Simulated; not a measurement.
# Hg2Se3SIn, r2SCAN: a self-consistent calculation at fixed positions

Program: an electronic-structure code (development build), plane waves with its own PAW datasets. The cell is a crystal's, with a point defect. It was generated, and needn't be a real material.

## Input

Lengths are in Å, energies in eV and positions fractional. Keys for the starting density, mixing and convergence are left out.

```yaml
crystal:
  lattice:
    - [-0.00659, 5.561879, 0.007948]
    - [5.799288, -0.00659, -0.025058]
    - [2.921414, 2.769694, -5.634448]
  atoms:
    - { symbol: Hg, position: [0.490922, 0.490136, 0.008798] }
    - { symbol: Hg, position: [0.248396, 0.757458, 0.511233] }
    - { symbol: Se, position: [0.861344, 0.307879, 0.790515] }
    - { symbol: S, position: [0.695092, 0.642805, 0.219222] }
    - { symbol: Se, position: [0.336717, 0.922411, 0.766636] }
    - { symbol: Se, position: [0.092933, 0.125165, 0.2194] }
    - { symbol: In, position: [0.756273, 0.242868, 0.495845] }
kpoints:
  mp_grid: { grid: [4, 4, 3], shift: [0.5, 0.5, 0.0] }
magnetization:
  spin_polarized: false
scf:
  occupations: { method: fermi_dirac, width: 0.1365 }
  lower_state_search: "off"
hamiltonian:
  pseudopotentials: { kind: paw }
  xc: r2scan
basis:
  ecutwfc: 500
```

## Result

- Free energy: -50609.0409 eV per cell, -7229.8630 eV per atom (its zero depends on the PAW datasets)
- Energy extrapolated to zero smearing: -50608.9235 eV per cell
- Valence electrons: 107
- k-points at the start of the run: 24
- Spin: not polarised

Electrons near each atom are the smooth valence density's integral over a sphere (radii in Å: Hg 1.40, Se 1.40, S 1.32, In 1.40). The spheres may overlap, only waves up to 11 Å⁻¹ are summed, and the values aren't ionic charges.

| Atom | Electrons |
|---|---|
| Hg 1 | 18.66 |
| Hg 2 | 18.56 |
| Se 3 | 15.03 |
| S 4 | 5.24 |
| Se 5 | 15.08 |
| Se 6 | 15.11 |
| In 7 | 11.71 |

Long-wave Fourier components of the smooth valence density, as its integral over the cell times exp(-iG·r), in electrons:

| h k l | d, Å | Re | Im |
|---|---|---|---|
| 0 0 1 | 5.626 | -2.06 | 9.14 |
| 0 1 1 | 5.173 | -18.1 | -9.52 |
| 0 1 0 | 5.136 | -1.22 | -7.34 |
| 1 0 0 | 4.992 | -4.30 | -11.8 |
| 1 0 1 | 4.980 | -14.0 | -1.23 |
| 1 -1 0 | 4.019 | -16.0 | -1.16 |
| 1 1 1 | 4.010 | 0.40 | -0.08 |
| 1 -1 -1 | 3.283 | 30.1 | 36.3 |
| 1 1 2 | 3.271 | 31.8 | 33.3 |
| 1 1 0 | 3.259 | 40.2 | -34.1 |
| 1 -1 1 | 3.258 | 37.1 | -34.9 |
| 0 1 2 | 3.162 | -19.8 | 12.8 |
| 0 1 -1 | 3.137 | -10.7 | -9.75 |
| 1 0 -1 | 3.114 | -9.24 | 11.1 |

This state isn't known to be the ground state.
